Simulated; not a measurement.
# EuMo6S8, r2SCAN: a self-consistent calculation at fixed positions

Program: an electronic-structure code (development build), plane waves with its own PAW datasets. The cell matches entry 9007735 of the Crystallography Open Database, at 1.001 times its volume per atom.

## Input

Lengths are in Å, energies in eV and positions fractional. Keys for the starting density, mixing and convergence are left out.

```yaml
crystal:
  lattice:
    - [6.47090389, 0.0, 0.0]
    - [0.22815008, 6.56286811, 0.0]
    - [0.09399475, 0.09136406, 6.59903763]
  atoms:
    - { symbol: Eu, position: [0.0, 0.0, 0.0] }
    - { symbol: Mo, position: [0.23322, 0.5616, 0.42152] }
    - { symbol: Mo, position: [0.76678, 0.4384, 0.57848] }
    - { symbol: Mo, position: [0.41918, 0.22702, 0.56285] }
    - { symbol: Mo, position: [0.58082, 0.77298, 0.43715] }
    - { symbol: Mo, position: [0.5645, 0.41778, 0.22751] }
    - { symbol: Mo, position: [0.4355, 0.58222, 0.77249] }
    - { symbol: S, position: [0.125, 0.3822, 0.746] }
    - { symbol: S, position: [0.875, 0.6178, 0.254] }
    - { symbol: S, position: [0.2511, 0.24, 0.2457] }
    - { symbol: S, position: [0.7489, 0.76, 0.7543] }
    - { symbol: S, position: [0.3816, 0.7411, 0.1261] }
    - { symbol: S, position: [0.6184, 0.2589, 0.8739] }
    - { symbol: S, position: [0.7458, 0.123, 0.3785] }
    - { symbol: S, position: [0.2542, 0.877, 0.6215] }
kpoints:
  mp_grid: { grid: [3, 3, 3], shift: [0.5, 0.0, 0.5] }
magnetization:
  spin_polarized: false
scf:
  occupations: { method: fermi_dirac }
  lower_state_search: standard
hamiltonian:
  pseudopotentials: { kind: paw }
  xc: r2scan
basis:
  ecutwfc: 500
```

## Result

- Free energy: -45841.0343 eV per cell, -3056.0690 eV per atom (its zero depends on the PAW datasets)
- Energy extrapolated to zero smearing: -45840.9017 eV per cell
- Valence electrons: 149
- k-points at the start of the run: 14
- Spin: not polarised

Electrons near each atom are the smooth valence density's integral over a sphere (radii in Å: Eu 1.40, Mo 1.40, S 1.32). The spheres may overlap, only waves up to 11 Å⁻¹ are summed, and the values aren't ionic charges.

| Atom | Electrons |
|---|---|
| Eu 1 | 14.58 |
| Mo 2 | 12.97 |
| Mo 3 | 12.97 |
| Mo 4 | 12.99 |
| Mo 5 | 12.99 |
| Mo 6 | 13.00 |
| Mo 7 | 13.00 |
| S 8 | 5.55 |
| S 9 | 5.55 |
| S 10 | 5.62 |
| S 11 | 5.62 |
| S 12 | 5.56 |
| S 13 | 5.56 |
| S 14 | 5.55 |
| S 15 | 5.55 |

Long-wave Fourier components of the smooth valence density, as the integral over the cell of the density times exp(-iG·r), in electrons:

| h k l | d, Å | Re | Im |
|---|---|---|---|
| 0 0 1 | 6.599 | -26.2 | 0.00 |
| 0 1 0 | 6.562 | -25.9 | 0.00 |
| 1 0 0 | 6.466 | -27.1 | 0.00 |
| 1 1 0 | 4.688 | 22.0 | 0.00 |
| 0 1 1 | 4.686 | 21.0 | 0.00 |
| 1 0 1 | 4.651 | 22.5 | 0.00 |
| 0 1 -1 | 4.621 | 19.7 | 0.00 |
| 1 0 -1 | 4.587 | 19.4 | 0.00 |
| 1 -1 0 | 4.528 | 19.8 | 0.00 |
| 1 1 1 | 3.858 | 24.1 | 0.00 |
| 1 1 -1 | 3.786 | 15.4 | 0.00 |
| 1 -1 1 | 3.734 | 14.3 | 0.00 |
| 1 -1 -1 | 3.734 | 15.3 | 0.00 |
| 0 0 2 | 3.300 | 3.40 | 0.00 |

This state isn't known to be the ground state. Spin polarisation was switched off, and a magnetic state may lie much lower.
